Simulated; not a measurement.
# Te2GeZnSe4, a composed functional: a self-consistent calculation at fixed positions

Program: an electronic-structure code (development build), plane waves with its own PAW datasets. The cell is a known structure type with other elements put in, then strained and with its atoms displaced. It was generated, and needn't be a real material.

## Input

Lengths are in Å, energies in eV and positions fractional. Keys for the starting density, mixing and convergence are left out.

```yaml
crystal:
  lattice:
    - [0.03767, 5.9412, 0.000515]
    - [6.077394, 0.03767, 0.011008]
    - [3.046696, 2.988927, -5.862205]
  atoms:
    - { symbol: Te, position: [0.23443, 0.751334, 0.514536] }
    - { symbol: Te, position: [0.757604, 0.248566, 0.493484] }
    - { symbol: Ge, position: [0.495641, 0.494473, 0.011107] }
    - { symbol: Zn, position: [0.007489, 0.002407, 0.9968] }
    - { symbol: Se, position: [0.373321, 0.390664, 0.749915] }
    - { symbol: Se, position: [0.63027, 0.136033, 0.248198] }
    - { symbol: Se, position: [0.871954, 0.876373, 0.746512] }
    - { symbol: Se, position: [0.125379, 0.626999, 0.238562] }
kpoints:
  mp_grid: { grid: [4, 4, 3], shift: [0.0, 0.5, 0.0] }
magnetization:
  spin_polarized: false
scf:
  occupations: { method: fermi_dirac }
  lower_state_search: "off"
hamiltonian:
  pseudopotentials: { kind: paw }
  xc: { exchange: { pbe: 0.6, b88: 0.4 }, correlation: pbe }
basis:
  ecutwfc: 420
```

## Result

- Free energy: -43488.7606 eV per cell, -5436.0951 eV per atom (its zero depends on the PAW datasets)
- Energy extrapolated to zero smearing: -43488.6824 eV per cell
- Valence electrons: 122
- k-points at the start of the run: 24
- Spin: not polarised

Electrons near each atom are the smooth valence density's integral over a sphere (radii in Å: Te 1.40, Ge 1.40, Zn 1.40, Se 1.40). The spheres may overlap, only waves up to 11 Å⁻¹ are summed, and the values aren't ionic charges.

| Atom | Electrons |
|---|---|
| Te 1 | 14.23 |
| Te 2 | 14.24 |
| Ge 3 | 12.88 |
| Zn 4 | 11.15 |
| Se 5 | 15.14 |
| Se 6 | 15.16 |
| Se 7 | 15.21 |
| Se 8 | 15.15 |

Long-wave Fourier components of the smooth valence density, as its integral over the cell times exp(-iG·r), in electrons:

| h k l | d, Å | Re | Im |
|---|---|---|---|
| 0 0 1 | 5.868 | -3.03 | 0.06 |
| 0 1 0 | 5.404 | -2.87 | -0.18 |
| 0 1 1 | 5.388 | -5.92 | 0.61 |
| 1 0 0 | 5.301 | 0.49 | -0.43 |
| 1 0 1 | 5.300 | -1.16 | -0.96 |
| 1 1 1 | 4.275 | -2.68 | -0.24 |
| 1 -1 0 | 4.222 | -2.66 | 0.19 |
| 1 1 0 | 3.460 | 42.4 | 47.7 |
| 1 1 2 | 3.451 | 40.3 | -48.5 |
| 1 -1 1 | 3.431 | 36.6 | 46.0 |
| 1 -1 -1 | 3.423 | 40.6 | -45.7 |
| 0 1 -1 | 3.295 | 0.43 | -0.77 |
| 0 1 2 | 3.284 | 3.98 | 1.55 |
| 1 0 -1 | 3.267 | -3.92 | -2.02 |

This state isn't known to be the ground state.
